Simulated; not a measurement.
# LaSi2O2, PBE: a self-consistent calculation at fixed positions

Program: an electronic-structure code (development build), plane waves with its own PAW datasets. The cell is a known structure type with other elements put in, then strained and with its atoms displaced. It was generated, and needn't be a real material.

## Input

Lengths are in Å, energies in eV and positions fractional. Keys for the starting density, mixing and convergence are left out.

```yaml
crystal:
  lattice:
    - [0.035908, 3.79514, 0.041733]
    - [3.892748, 0.035908, -0.141347]
    - [2.141627, 1.863176, -4.908218]
  atoms:
    - { symbol: La, position: [0.02161, 0.013108, 0.978462] }
    - { symbol: Si, position: [0.399919, 0.374724, 0.247255] }
    - { symbol: Si, position: [0.615644, 0.570916, 0.766306] }
    - { symbol: O, position: [0.749711, 0.26644, 0.494535] }
    - { symbol: O, position: [0.24575, 0.762238, 0.507035] }
kpoints:
  mp_grid: { grid: [5, 5, 4], shift: [0.5, 0.0, 0.0] }
magnetization:
  spin_polarized: false
scf:
  occupations: { method: fermi_dirac }
  lower_state_search: "off"
hamiltonian:
  pseudopotentials: { kind: paw }
  xc: pbe
basis:
  ecutwfc: 420
```

## Result

- Free energy: -8654.3407 eV per cell, -1730.8681 eV per atom (its zero depends on the PAW datasets)
- Energy extrapolated to zero smearing: -8654.2979 eV per cell
- Valence electrons: 31
- k-points at the start of the run: 51
- Spin: not polarised

Electrons near each atom are the smooth valence density's integral over a sphere (radii in Å: La 1.40, Si 1.40, O 0.95). The spheres may overlap, only waves up to 11 Å⁻¹ are summed, and the values aren't ionic charges.

| Atom | Electrons |
|---|---|
| La 1 | 8.43 |
| Si 2 | 3.32 |
| Si 3 | 3.41 |
| O 4 | 5.52 |
| O 5 | 5.52 |

Long-wave Fourier components of the smooth valence density, as its integral over the cell times exp(-iG·r), in electrons:

| h k l | d, Å | Re | Im |
|---|---|---|---|
| 0 0 1 | 4.848 | -3.06 | 1.03 |
| 0 1 1 | 3.700 | 3.06 | 0.02 |
| 1 0 0 | 3.561 | 2.76 | -0.58 |
| 0 1 0 | 3.518 | 2.42 | -0.83 |
| 1 0 1 | 3.506 | 3.19 | 0.17 |
| 1 1 1 | 2.741 | -3.60 | 0.53 |
| 1 -1 0 | 2.688 | -3.70 | -1.34 |
| 0 1 2 | 2.579 | 4.21 | 0.53 |
| 1 0 -1 | 2.488 | 2.63 | -0.74 |
| 1 0 2 | 2.433 | 2.50 | 0.32 |
| 0 0 2 | 2.424 | 9.38 | 0.74 |
| 1 1 2 | 2.423 | 10.0 | -0.49 |
| 1 -1 -1 | 2.420 | 10.0 | 0.29 |
| 0 1 -1 | 2.400 | 2.97 | -0.58 |

This state isn't known to be the ground state.
